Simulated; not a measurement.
# PLi2Pb, LDA: a self-consistent calculation at fixed positions

Program: an electronic-structure code (development build), plane waves with its own PAW datasets. The cell is a known structure type with other elements put in, then strained and with its atoms displaced. It was generated, and needn't be a real material.

## Input

Lengths are in Å, energies in eV and positions fractional. Keys for the starting density, mixing and convergence are left out.

```yaml
crystal:
  lattice:
    - [-0.000358, 3.303919, 3.299595]
    - [3.318889, -0.006737, 3.305974]
    - [3.314796, 3.306205, -0.002644]
  atoms:
    - { symbol: P, position: [0.776128, 0.714709, 0.752776] }
    - { symbol: Li, position: [0.25571, 0.303014, 0.124917] }
    - { symbol: Pb, position: [0.039739, 0.012233, 0.991133] }
    - { symbol: Li, position: [0.452115, 0.568729, 0.543511] }
kpoints:
  mp_grid: { grid: [5, 5, 5], shift: [0.0, 0.5, 0.0] }
magnetization:
  spin_polarized: false
scf:
  occupations: { method: fermi_dirac }
  lower_state_search: "off"
hamiltonian:
  pseudopotentials: { kind: paw }
  xc: lda
basis:
  ecutwfc: 420
```

## Result

- Free energy: -12731.6966 eV per cell, -3182.9242 eV per atom (its zero depends on the PAW datasets)
- Energy extrapolated to zero smearing: -12731.6718 eV per cell
- Valence electrons: 25
- k-points at the start of the run: 63
- Spin: not polarised

Electrons near each atom are the smooth valence density's integral over a sphere (radii in Å: P 1.39, Li 1.40, Pb 1.40). The spheres may overlap, only waves up to 11 Å⁻¹ are summed, and the values aren't ionic charges.

| Atom | Electrons |
|---|---|
| P 1 | 4.34 |
| Li 2 | 2.82 |
| Pb 3 | 12.19 |
| Li 4 | 2.72 |

Long-wave Fourier components of the smooth valence density, as its integral over the cell times exp(-iG·r), in electrons:

| h k l | d, Å | Re | Im |
|---|---|---|---|
| 0 1 0 | 3.829 | 6.07 | 0.88 |
| 0 0 1 | 3.822 | 8.81 | 2.34 |
| 1 0 0 | 3.819 | 7.39 | -2.34 |
| 1 1 1 | 3.818 | 6.25 | -2.45 |
| 0 1 1 | 3.317 | 5.86 | -2.76 |
| 1 0 1 | 3.308 | 6.50 | -2.50 |
| 1 1 0 | 3.304 | 5.77 | -2.32 |
| 1 -1 0 | 2.344 | 8.86 | 0.29 |
| 1 2 1 | 2.342 | 8.49 | -2.71 |
| 0 1 -1 | 2.341 | 8.50 | -2.21 |
| 1 1 2 | 2.341 | 7.89 | -0.66 |
| 1 0 -1 | 2.340 | 8.44 | -2.08 |
| 2 1 1 | 2.335 | 8.48 | -2.34 |
| 0 2 1 | 2.001 | 3.56 | 2.14 |

This state isn't known to be the ground state.
